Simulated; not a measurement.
# DyBr6LiK2, r2SCAN: a self-consistent calculation at fixed positions

Program: an electronic-structure code (development build), plane waves with its own PAW datasets. The cell is a known structure type with other elements put in, then strained and with its atoms displaced. It was generated, and needn't be a real material.

## Input

Lengths are in Å, energies in eV and positions fractional. Keys for the starting density, mixing and convergence are left out.

```yaml
crystal:
  lattice:
    - [-0.003547, 7.425275, -0.046248]
    - [7.474446, -0.003547, -0.005378]
    - [3.739302, 3.743999, -5.407403]
  atoms:
    - { symbol: Dy, position: [0.984911, 0.013376, 0.964231] }
    - { symbol: Br, position: [0.253001, 0.236266, 0.514022] }
    - { symbol: Br, position: [0.735593, 0.727003, 0.511918] }
    - { symbol: Li, position: [0.510973, 0.502655, 0.005318] }
    - { symbol: Br, position: [0.238009, 0.270283, 0.010174] }
    - { symbol: Br, position: [0.247807, 0.747927, 0.003512] }
    - { symbol: Br, position: [0.730427, 0.746352, 0.021491] }
    - { symbol: Br, position: [0.758652, 0.261228, 0.991679] }
    - { symbol: K, position: [0.777188, 0.27629, 0.485013] }
    - { symbol: K, position: [0.240966, 0.757871, 0.485165] }
kpoints:
  mp_grid: { grid: [3, 3, 4], shift: [0.5, 0.0, 0.5] }
magnetization:
  spin_polarized: false
scf:
  occupations: { method: methfessel_paxton, width: 0.0986 }
hamiltonian:
  pseudopotentials: { kind: paw }
  xc: r2scan
total_charge: -1
basis:
  ecutwfc: 500
```

## Result

- Free energy: -30672.7187 eV per cell, -3067.2719 eV per atom (its zero depends on the PAW datasets)
- Energy extrapolated to zero smearing: -30672.7028 eV per cell
- Valence electrons: 84
- k-points at the start of the run: 18
- Spin: not polarised

Electrons near each atom are the smooth valence density's integral over a sphere (radii in Å: Dy 1.40, Br 1.40, Li 1.40, K 1.40). The spheres may overlap, only waves up to 11 Å⁻¹ are summed, and the values aren't ionic charges.

| Atom | Electrons |
|---|---|
| Dy 1 | 18.33 |
| Br 2 | 6.30 |
| Br 3 | 6.18 |
| Li 4 | 2.72 |
| Br 5 | 6.18 |
| Br 6 | 6.20 |
| Br 7 | 6.31 |
| Br 8 | 6.28 |
| K 9 | 7.80 |
| K 10 | 7.79 |

Long-wave Fourier components of the smooth valence density, as its integral over the cell times exp(-iG·r), in electrons:

| h k l | d, Å | Re | Im |
|---|---|---|---|
| 1 0 1 | 6.147 | 13.2 | 5.47 |
| 0 1 1 | 6.143 | 15.6 | 2.57 |
| 0 1 0 | 6.135 | 12.4 | -1.28 |
| 1 0 0 | 6.077 | 16.1 | 1.63 |
| 0 0 1 | 5.381 | 15.5 | 2.32 |
| 1 -1 0 | 5.270 | 15.4 | 2.84 |
| 1 1 1 | 5.265 | 15.5 | 5.59 |
| 1 1 2 | 3.782 | 18.7 | 7.72 |
| 1 -1 1 | 3.780 | 19.1 | 8.89 |
| 1 -1 -1 | 3.751 | 20.0 | 0.80 |
| 1 1 0 | 3.745 | 20.1 | -3.95 |
| 0 2 1 | 3.737 | 20.2 | 2.46 |
| 2 0 1 | 3.712 | 18.6 | 4.64 |
| 1 0 2 | 3.246 | 10.4 | 7.50 |

This state isn't known to be the ground state.
